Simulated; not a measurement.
# In8S12, r2SCAN: a self-consistent calculation at fixed positions

Program: an electronic-structure code (development build), plane waves with its own PAW datasets. The cell is disordered. It was generated, and needn't be a real material.

## Input

Lengths are in Å, energies in eV and positions fractional. Keys for the starting density, mixing and convergence are left out.

```yaml
crystal:
  lattice:
    - [7.856923, -0.006318, 3.093285]
    - [0.794158, 7.789556, 0.603651]
    - [-0.414978, 0.33434, 7.435855]
  atoms:
    - { symbol: In, position: [0.634161, 0.260732, 0.723117] }
    - { symbol: In, position: [0.454646, 0.930255, 0.726501] }
    - { symbol: In, position: [0.879207, 0.714789, 0.360195] }
    - { symbol: In, position: [0.391397, 0.250222, 0.455366] }
    - { symbol: In, position: [0.888625, 0.452354, 0.025282] }
    - { symbol: In, position: [0.347019, 0.080068, 0.120401] }
    - { symbol: In, position: [0.143856, 0.59091, 0.633642] }
    - { symbol: In, position: [0.428218, 0.663995, 0.147534] }
    - { symbol: S, position: [0.10318, 0.940648, 0.756064] }
    - { symbol: S, position: [0.139435, 0.685098, 0.006435] }
    - { symbol: S, position: [0.426845, 0.569155, 0.781145] }
    - { symbol: S, position: [0.565697, 0.895375, 0.325281] }
    - { symbol: S, position: [0.715749, 0.676846, 0.793117] }
    - { symbol: S, position: [0.793551, 0.899512, 0.988393] }
    - { symbol: S, position: [0.628069, 0.496084, 0.385416] }
    - { symbol: S, position: [0.182279, 0.230843, 0.843358] }
    - { symbol: S, position: [0.152697, 0.445248, 0.285801] }
    - { symbol: S, position: [0.854137, 0.962456, 0.616935] }
    - { symbol: S, position: [0.018521, 0.010875, 0.116083] }
    - { symbol: S, position: [0.907182, 0.241449, 0.370038] }
kpoints:
  mp_grid: { grid: [3, 3, 3], shift: [0.5, 0.0, 0.0] }
magnetization:
  spin_polarized: false
scf:
  occupations: { method: fermi_dirac, width: 0.0535 }
  lower_state_search: "off"
hamiltonian:
  pseudopotentials: { kind: paw }
  xc: r2scan
basis:
  ecutwfc: 500
```

## Result

- Free energy: -55758.4410 eV per cell, -2787.9221 eV per atom (its zero depends on the PAW datasets)
- Energy extrapolated to zero smearing: -55758.3879 eV per cell
- Valence electrons: 176
- k-points at the start of the run: 14
- Spin: not polarised

Electrons near each atom are the smooth valence density's integral over a sphere (radii in Å: In 1.40, S 1.32). The spheres may overlap, only waves up to 11 Å⁻¹ are summed, and the values aren't ionic charges.

| Atom | Electrons |
|---|---|
| In 1 | 11.29 |
| In 2 | 11.33 |
| In 3 | 11.27 |
| In 4 | 11.31 |
| In 5 | 11.25 |
| In 6 | 11.30 |
| In 7 | 11.30 |
| In 8 | 11.27 |
| S 9 | 5.08 |
| S 10 | 5.15 |
| S 11 | 5.16 |
| S 12 | 5.14 |
| S 13 | 5.13 |
| S 14 | 5.03 |
| S 15 | 5.17 |
| S 16 | 5.15 |
| S 17 | 5.12 |
| S 18 | 5.11 |
| S 19 | 5.08 |
| S 20 | 5.05 |

Long-wave Fourier components of the smooth valence density, as the integral over the cell of the density times exp(-iG·r), in electrons:

| h k l | d, Å | Re | Im |
|---|---|---|---|
| 1 0 0 | 7.985 | -8.04 | -6.34 |
| 0 1 0 | 7.769 | -4.35 | 8.76 |
| 0 0 1 | 7.055 | 1.73 | 3.19 |
| 1 0 1 | 6.326 | 5.70 | -10.5 |
| 1 1 0 | 5.838 | -16.7 | 4.85 |
| 0 1 1 | 5.450 | 6.24 | 13.1 |
| 1 -1 0 | 5.332 | -6.77 | -10.5 |
| 1 1 1 | 5.297 | -6.56 | -14.6 |
| 0 1 -1 | 5.021 | 0.31 | 0.39 |
| 1 0 -1 | 4.634 | 6.06 | 1.69 |
| 1 -1 1 | 4.590 | -4.48 | -9.24 |
| 2 0 1 | 4.040 | 25.9 | 2.03 |
| 2 0 0 | 3.993 | 9.88 | 19.4 |
| 1 -1 -1 | 3.983 | -5.67 | 16.8 |

This state isn't known to be the ground state.
